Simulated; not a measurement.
# Bi2V2O8, r2SCAN: a self-consistent calculation at fixed positions

Program: an electronic-structure code (development build), plane waves with its own PAW datasets. The cell matches entry 9012062 of the Crystallography Open Database, at 0.993 times its volume per atom.

## Input

Lengths are in Å, energies in eV and positions fractional. Keys for the starting density, mixing and convergence are left out.

```yaml
crystal:
  lattice:
    - [-2.56766339, 2.56766339, 5.8475079]
    - [2.56766339, -2.56766339, 5.8475079]
    - [2.56766339, 2.56766339, -5.8475079]
  atoms:
    - { symbol: Bi, position: [0.875, 0.625, 0.25] }
    - { symbol: Bi, position: [0.125, 0.375, 0.75] }
    - { symbol: V, position: [0.375, 0.125, 0.25] }
    - { symbol: V, position: [0.625, 0.875, 0.75] }
    - { symbol: O, position: [0.7019, 0.3409, 0.636] }
    - { symbol: O, position: [0.8409, 0.7049, 0.639] }
    - { symbol: O, position: [0.2049, 0.0659, 0.864] }
    - { symbol: O, position: [0.5659, 0.2019, 0.861] }
    - { symbol: O, position: [0.2981, 0.6591, 0.364] }
    - { symbol: O, position: [0.1591, 0.2951, 0.361] }
    - { symbol: O, position: [0.7951, 0.9341, 0.136] }
    - { symbol: O, position: [0.4341, 0.7981, 0.139] }
kpoints:
  mp_grid: { grid: [4, 4, 5], shift: [0.0, 0.0, 0.5] }
magnetization:
  spin_polarized: false
scf:
  occupations: { method: fermi_dirac }
  lower_state_search: "off"
hamiltonian:
  pseudopotentials: { kind: paw }
  xc: r2scan
basis:
  ecutwfc: 500
```

## Result

- Free energy: -35209.4907 eV per cell, -2934.1242 eV per atom (its zero depends on the PAW datasets)
- Energy extrapolated to zero smearing: -35209.4907 eV per cell
- Valence electrons: 104
- k-points at the start of the run: 42
- Spin: not polarised

Electrons near each atom are the smooth valence density's integral over a sphere (radii in Å: Bi 1.40, V 1.40, O 0.95). The spheres may overlap, only waves up to 11 Å⁻¹ are summed, and the values aren't ionic charges.

| Atom | Electrons |
|---|---|
| Bi 1 | 12.44 |
| Bi 2 | 12.44 |
| V 3 | 14.59 |
| V 4 | 14.59 |
| O 5 | 5.74 |
| O 6 | 5.74 |
| O 7 | 5.74 |
| O 8 | 5.74 |
| O 9 | 5.74 |
| O 10 | 5.74 |
| O 11 | 5.74 |
| O 12 | 5.74 |

Long-wave Fourier components of the smooth valence density, as the integral over the cell of the density times exp(-iG·r), in electrons:

| h k l | d, Å | Re | Im |
|---|---|---|---|
| 0 1 0 | 4.702 | 3.42 | 0.00 |
| 0 1 -1 | 4.702 | 3.42 | 0.00 |
| 1 0 0 | 4.702 | -3.42 | 0.00 |
| 1 0 -1 | 4.702 | 3.42 | 0.00 |
| 1 2 -2 | 3.105 | 9.44 | 0.00 |
| 1 2 -1 | 3.105 | -9.44 | 0.00 |
| 2 1 -2 | 3.105 | -9.44 | 0.00 |
| 2 1 -1 | 3.105 | -9.44 | 0.00 |
| 0 2 -1 | 3.085 | 32.7 | 0.00 |
| 1 1 0 | 3.085 | -32.7 | 0.00 |
| 1 1 -2 | 3.085 | 32.7 | 0.00 |
| 2 0 -1 | 3.085 | -32.7 | 0.00 |
| 2 2 -2 | 2.924 | -17.5 | 0.00 |
| 1 -1 1 | 2.568 | -9.09 | 0.00 |

This state isn't known to be the ground state.
